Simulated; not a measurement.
# Lu2Ge2Bi, a composed functional: a self-consistent calculation at fixed positions

Program: an electronic-structure code (development build), plane waves with its own PAW datasets. The cell is a known structure type with other elements put in, at an estimated volume. It was generated, and needn't be a real material.

## Input

Lengths are in Å, energies in eV and positions fractional. Keys for the starting density, mixing and convergence are left out.

```yaml
crystal:
  lattice:
    - [0.0, 0.0, 4.25017]
    - [4.470062, -3.007306, 2.125085]
    - [4.470062, 3.007306, -2.125085]
  atoms:
    - { symbol: Lu, position: [0.5, 0.71113, 0.71113] }
    - { symbol: Lu, position: [0.5, 0.28887, 0.28887] }
    - { symbol: Ge, position: [0.7893, 0.7107, 0.2893] }
    - { symbol: Ge, position: [0.2107, 0.2893, 0.7107] }
    - { symbol: Bi, position: [0.0, 0.0, 0.0] }
kpoints:
  mp_grid: { grid: [5, 4, 4], shift: [0.5, 0.5, 0.5] }
magnetization:
  spin_polarized: false
scf:
  occupations: { method: fermi_dirac }
  lower_state_search: "off"
hamiltonian:
  pseudopotentials: { kind: paw }
  xc: { exchange: r2scan, correlation: pbesol }
basis:
  ecutwfc: 500
```

## Result

- Free energy: -50555.0640 eV per cell, -10111.0128 eV per atom (its zero depends on the PAW datasets)
- Energy extrapolated to zero smearing: -50555.0308 eV per cell
- Valence electrons: 93
- k-points at the start of the run: 26
- Spin: not polarised

Electrons near each atom are the smooth valence density's integral over a sphere (radii in Å: Lu 1.40, Ge 1.40, Bi 1.40). The spheres may overlap, only waves up to 11 Å⁻¹ are summed, and the values aren't ionic charges.

| Atom | Electrons |
|---|---|
| Lu 1 | 22.81 |
| Lu 2 | 22.81 |
| Ge 3 | 13.19 |
| Ge 4 | 13.19 |
| Bi 5 | 13.00 |

Long-wave Fourier components of the smooth valence density, as its integral over the cell times exp(-iG·r), in electrons:

| h k l | d, Å | Re | Im |
|---|---|---|---|
| 0 0 1 | 4.990 | -4.63 | 0.00 |
| 0 1 0 | 4.990 | -4.63 | 0.00 |
| 0 1 1 | 4.470 | -2.10 | 0.00 |
| 1 0 -1 | 3.838 | -2.78 | 0.00 |
| 1 1 0 | 3.838 | -2.78 | 0.00 |
| 1 0 0 | 3.471 | -22.7 | 0.00 |
| 1 1 -1 | 3.471 | -22.7 | 0.00 |
| 0 1 -1 | 3.007 | 25.0 | 0.00 |
| 1 0 -2 | 2.741 | 40.2 | 0.00 |
| 1 1 1 | 2.741 | 40.2 | 0.00 |
| 1 2 0 | 2.741 | 40.2 | 0.00 |
| 1 -1 -1 | 2.741 | 40.2 | 0.00 |
| 0 2 1 | 2.670 | 23.7 | 0.00 |
| 0 1 2 | 2.670 | 23.7 | 0.00 |

This state isn't known to be the ground state.
